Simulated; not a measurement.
# Na2N, a composed functional: a self-consistent calculation at fixed positions

Program: an electronic-structure code (development build), plane waves with its own PAW datasets. The cell is a known structure type with other elements put in, at an estimated volume. It was generated, and needn't be a real material.

## Input

Lengths are in Å, energies in eV and positions fractional. Keys for the starting density, mixing and convergence are left out.

```yaml
crystal:
  lattice:
    - [0.0, 2.754952, 2.754952]
    - [2.754952, 0.0, 2.754952]
    - [2.754952, 2.754952, 0.0]
  atoms:
    - { symbol: Na, position: [0.25, 0.25, 0.25] }
    - { symbol: Na, position: [0.75, 0.75, 0.75] }
    - { symbol: "N", position: [0.0, 0.0, 0.0] }
kpoints:
  mp_grid: { grid: [6, 6, 6], shift: [0.0, 0.0, 0.0] }
magnetization:
  spin_polarized: false
scf:
  occupations: { method: fermi_dirac }
  lower_state_search: "off"
hamiltonian:
  pseudopotentials: { kind: paw }
  xc: { exchange: { b88: 0.39, pbe: 0.61 }, correlation: pbe }
basis:
  ecutwfc: 420
```

## Result

- Free energy: -3356.9254 eV per cell, -1118.9751 eV per atom (its zero depends on the PAW datasets)
- Energy extrapolated to zero smearing: -3356.8463 eV per cell
- Valence electrons: 23
- k-points at the start of the run: 16
- Spin: not polarised

Electrons near each atom are the smooth valence density's integral over a sphere (radii in Å: Na 1.40, N 1.02). The spheres may overlap, only waves up to 11 Å⁻¹ are summed, and the values aren't ionic charges.

| Atom | Electrons |
|---|---|
| Na 1 | 8.58 |
| Na 2 | 8.58 |
| N 3 | 4.58 |

Long-wave Fourier components of the smooth valence density, as its integral over the cell times exp(-iG·r), in electrons:

| h k l | d, Å | Re | Im |
|---|---|---|---|
| 0 0 1 | 3.181 | 3.69 | 0.00 |
| 0 1 0 | 3.181 | 3.69 | 0.00 |
| 1 0 0 | 3.181 | 3.69 | 0.00 |
| 1 1 1 | 3.181 | 3.69 | 0.00 |
| 0 1 1 | 2.755 | -9.68 | 0.00 |
| 1 0 1 | 2.755 | -9.68 | 0.00 |
| 1 1 0 | 2.755 | -9.68 | 0.00 |
| 0 1 -1 | 1.948 | 12.3 | 0.00 |
| 1 0 -1 | 1.948 | 12.3 | 0.00 |
| 1 1 2 | 1.948 | 12.3 | 0.00 |
| 1 2 1 | 1.948 | 12.3 | 0.00 |
| 1 -1 0 | 1.948 | 12.3 | 0.00 |
| 2 1 1 | 1.948 | 12.3 | 0.00 |
| 0 1 2 | 1.661 | 1.28 | 0.00 |

This state isn't known to be the ground state.
